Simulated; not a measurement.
# Nb2P2Mn2, PBEsol: a self-consistent calculation at fixed positions

Program: an electronic-structure code (development build), plane waves with its own PAW datasets. The cell is a known structure type with other elements put in, at an estimated volume. It was generated, and needn't be a real material.

## Input

Lengths are in Å, energies in eV and positions fractional. Keys for the starting density, mixing and convergence are left out.

```yaml
crystal:
  lattice:
    - [0.0, 0.0, 4.476057]
    - [3.214294, 0.0, 0.0]
    - [1.607147, 5.723894, -2.238029]
  atoms:
    - { symbol: Nb, position: [0.6188, 0.8812, 0.2376] }
    - { symbol: Nb, position: [0.3812, 0.1188, 0.7624] }
    - { symbol: P, position: [0.221, 0.5, 0.0] }
    - { symbol: P, position: [0.779, 0.5, 0.0] }
    - { symbol: Mn, position: [0.211, 0.789, 0.422] }
    - { symbol: Mn, position: [0.789, 0.211, 0.578] }
kpoints:
  mp_grid: { grid: [4, 6, 3], shift: [0.5, 0.5, 0.5] }
magnetization:
  spin_polarized: false
scf:
  occupations: { method: fermi_dirac }
  lower_state_search: "off"
hamiltonian:
  pseudopotentials: { kind: paw }
  xc: pbesol
basis:
  ecutwfc: 420
```

## Result

- Free energy: -18206.1906 eV per cell, -3034.3651 eV per atom (its zero depends on the PAW datasets)
- Energy extrapolated to zero smearing: -18206.0680 eV per cell
- Valence electrons: 66
- k-points at the start of the run: 36
- Spin: not polarised

Electrons near each atom are the smooth valence density's integral over a sphere (radii in Å: Nb 1.40, P 1.39, Mn 1.40). The spheres may overlap, only waves up to 11 Å⁻¹ are summed, and the values aren't ionic charges.

| Atom | Electrons |
|---|---|
| Nb 1 | 12.08 |
| Nb 2 | 12.08 |
| P 3 | 5.50 |
| P 4 | 5.50 |
| Mn 5 | 14.77 |
| Mn 6 | 14.77 |

Long-wave Fourier components of the smooth valence density, as its integral over the cell times exp(-iG·r), in electrons:

| h k l | d, Å | Re | Im |
|---|---|---|---|
| 0 0 1 | 5.724 | -14.5 | 0.00 |
| 1 0 0 | 4.169 | -6.45 | 0.00 |
| 1 0 -1 | 4.169 | -6.45 | 0.00 |
| 0 1 0 | 3.095 | 11.8 | 0.00 |
| 0 1 1 | 3.095 | 11.8 | 0.00 |
| 1 0 1 | 2.904 | -4.87 | 0.00 |
| 1 0 -2 | 2.904 | -4.87 | 0.00 |
| 0 0 2 | 2.862 | 1.83 | 0.00 |
| 1 -1 -1 | 2.611 | 6.95 | 0.00 |
| 1 1 0 | 2.611 | 6.95 | 0.00 |
| 0 1 2 | 2.458 | -20.7 | 0.00 |
| 0 1 -1 | 2.458 | -20.7 | 0.00 |
| 1 1 -1 | 2.375 | -16.7 | 0.00 |
| 1 -1 0 | 2.375 | -16.7 | 0.00 |

This state isn't known to be the ground state.
